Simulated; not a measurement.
# Rh4Gd2, a composed functional: a self-consistent calculation at fixed positions

Program: an electronic-structure code (development build), plane waves with its own PAW datasets. The cell is a known structure type with other elements put in, at an estimated volume. It was generated, and needn't be a real material.

## Input

Lengths are in Å, energies in eV and positions fractional. Keys for the starting density, mixing and convergence are left out.

```yaml
crystal:
  lattice:
    - [0.0, 3.821948, 3.821948]
    - [3.821948, 0.0, 3.821948]
    - [3.821948, 3.821948, 0.0]
  atoms:
    - { symbol: Rh, position: [0.625, 0.625, 0.625] }
    - { symbol: Rh, position: [0.125, 0.625, 0.625] }
    - { symbol: Rh, position: [0.625, 0.625, 0.125] }
    - { symbol: Rh, position: [0.625, 0.125, 0.625] }
    - { symbol: Gd, position: [0.0, 0.0, 0.0] }
    - { symbol: Gd, position: [0.25, 0.25, 0.25] }
kpoints:
  mp_grid: { grid: [2, 2, 2], shift: [0, 0, 0] }
magnetization:
  spin_polarized: false
scf:
  occupations: { method: cold, width: 0.0601 }
hamiltonian:
  pseudopotentials: { kind: paw }
  xc: { exchange: pbe, correlation: pbe, exx: { coeff: 0.361 } }
basis:
  ecutwfc: 420
```

## Result

The hybrid ran on the mesh above. Its free energy and density were then corrected to a 4×4×4 mesh, by adding the change that a PBE run showed between the two meshes.

- Free energy: -44269.1422 eV per cell, -7378.1904 eV per atom (its zero depends on the PAW datasets)
- Valence electrons: 104
- Spin: not polarised

Electrons near each atom are the smooth valence density's integral over a sphere (radii in Å: Rh 1.40, Gd 1.40). The spheres may overlap, only waves up to 11 Å⁻¹ are summed, and the values aren't ionic charges.

| Atom | Electrons |
|---|---|
| Rh 1 | 16.32 |
| Rh 2 | 16.32 |
| Rh 3 | 16.32 |
| Rh 4 | 16.39 |
| Gd 5 | 15.93 |
| Gd 6 | 15.93 |

Long-wave Fourier components of the smooth valence density, as its integral over the cell times exp(-iG·r), in electrons:

| h k l | d, Å | Re | Im |
|---|---|---|---|
| 0 0 1 | 4.413 | -5.67 | 5.67 |
| 0 1 0 | 4.413 | -5.64 | 5.64 |
| 1 0 0 | 4.413 | -5.67 | 5.67 |
| 1 1 1 | 4.413 | -5.67 | -5.67 |
| 0 1 1 | 3.822 | 0.00 | 0.05 |
| 1 0 1 | 3.822 | 0.00 | -0.05 |
| 1 1 0 | 3.822 | 0.00 | 0.05 |
| 0 1 -1 | 2.703 | 19.1 | 0.00 |
| 1 0 -1 | 2.703 | 19.1 | 0.00 |
| 1 1 2 | 2.703 | 19.1 | 0.00 |
| 1 -1 0 | 2.703 | 19.1 | 0.00 |
| 1 2 1 | 2.703 | 19.1 | 0.00 |
| 2 1 1 | 2.703 | 19.1 | 0.00 |
| 1 1 -1 | 2.305 | 19.7 | -19.7 |

This state isn't known to be the ground state.
